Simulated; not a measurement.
# O6Zn2Ge2, a composed functional: a self-consistent calculation at fixed positions

Program: an electronic-structure code (development build), plane waves with its own PAW datasets. The cell is a known structure type with other elements put in, at an estimated volume. It was generated, and needn't be a real material.

## Input

Lengths are in Å, energies in eV and positions fractional. Keys for the starting density, mixing and convergence are left out.

```yaml
crystal:
  lattice:
    - [2.405611, 4.166641, 0.0]
    - [-2.405611, 4.166641, 0.0]
    - [0.0, -2.777757, 4.696603]
  atoms:
    - { symbol: O, position: [0.5621, 0.9638, 0.7149] }
    - { symbol: O, position: [0.189, 0.5621, 0.7149] }
    - { symbol: O, position: [0.9638, 0.189, 0.7149] }
    - { symbol: O, position: [0.4379, 0.0362, 0.2851] }
    - { symbol: O, position: [0.811, 0.4379, 0.2851] }
    - { symbol: O, position: [0.0362, 0.811, 0.2851] }
    - { symbol: Zn, position: [0.36694, 0.36694, 0.10082] }
    - { symbol: Zn, position: [0.63306, 0.63306, 0.89918] }
    - { symbol: Ge, position: [0.15927, 0.15927, 0.47781] }
    - { symbol: Ge, position: [0.84073, 0.84073, 0.52219] }
kpoints:
  mp_grid: { grid: [3, 3, 2], shift: [0, 0, 0] }
magnetization:
  spin_polarized: false
scf:
  occupations: { method: fermi_dirac }
hamiltonian:
  pseudopotentials: { kind: paw }
  xc:
    exchange: hjs_pbesol
    correlation: pbesol
    exx: { coeff: 0.157, omega: 0.273 }
basis:
  ecutwfc: 420
```

## Result

The hybrid ran on the mesh above. Its free energy and density were then corrected to a 5×5×4 mesh, by adding the change that a PBEsol run showed between the two meshes.

- Free energy: -18469.9107 eV per cell, -1846.9911 eV per atom (its zero depends on the PAW datasets)
- Valence electrons: 88
- k-points at the start of the run: 10
- Spin: not polarised

Electrons near each atom are the smooth valence density's integral over a sphere (radii in Å: O 0.95, Zn 1.40, Ge 1.40). The spheres may overlap, only waves up to 11 Å⁻¹ are summed, and the values aren't ionic charges.

| Atom | Electrons |
|---|---|
| O 1 | 5.89 |
| O 2 | 5.89 |
| O 3 | 5.89 |
| O 4 | 5.89 |
| O 5 | 5.89 |
| O 6 | 5.89 |
| Zn 7 | 11.31 |
| Zn 8 | 11.31 |
| Ge 9 | 15.79 |
| Ge 10 | 15.79 |

Long-wave Fourier components of the smooth valence density, as its integral over the cell times exp(-iG·r), in electrons:

| h k l | d, Å | Re | Im |
|---|---|---|---|
| 0 0 1 | 4.697 | -13.7 | 0.00 |
| 0 1 0 | 3.996 | 3.34 | 0.00 |
| 1 1 -1 | 3.996 | 3.35 | 0.00 |
| 1 0 0 | 3.996 | 3.34 | 0.00 |
| 0 1 -1 | 3.586 | -14.5 | 0.00 |
| 1 1 0 | 3.586 | -14.5 | 0.00 |
| 1 0 -1 | 3.586 | -14.5 | 0.00 |
| 0 1 1 | 2.690 | -25.3 | 0.00 |
| 1 1 -2 | 2.690 | -25.3 | 0.00 |
| 1 0 1 | 2.690 | -25.3 | 0.00 |
| 1 2 -1 | 2.406 | 21.2 | 0.00 |
| 1 -1 0 | 2.406 | 21.2 | 0.00 |
| 2 1 -1 | 2.406 | 21.2 | 0.00 |
| 0 0 2 | 2.348 | 0.15 | 0.00 |

This state isn't known to be the ground state.
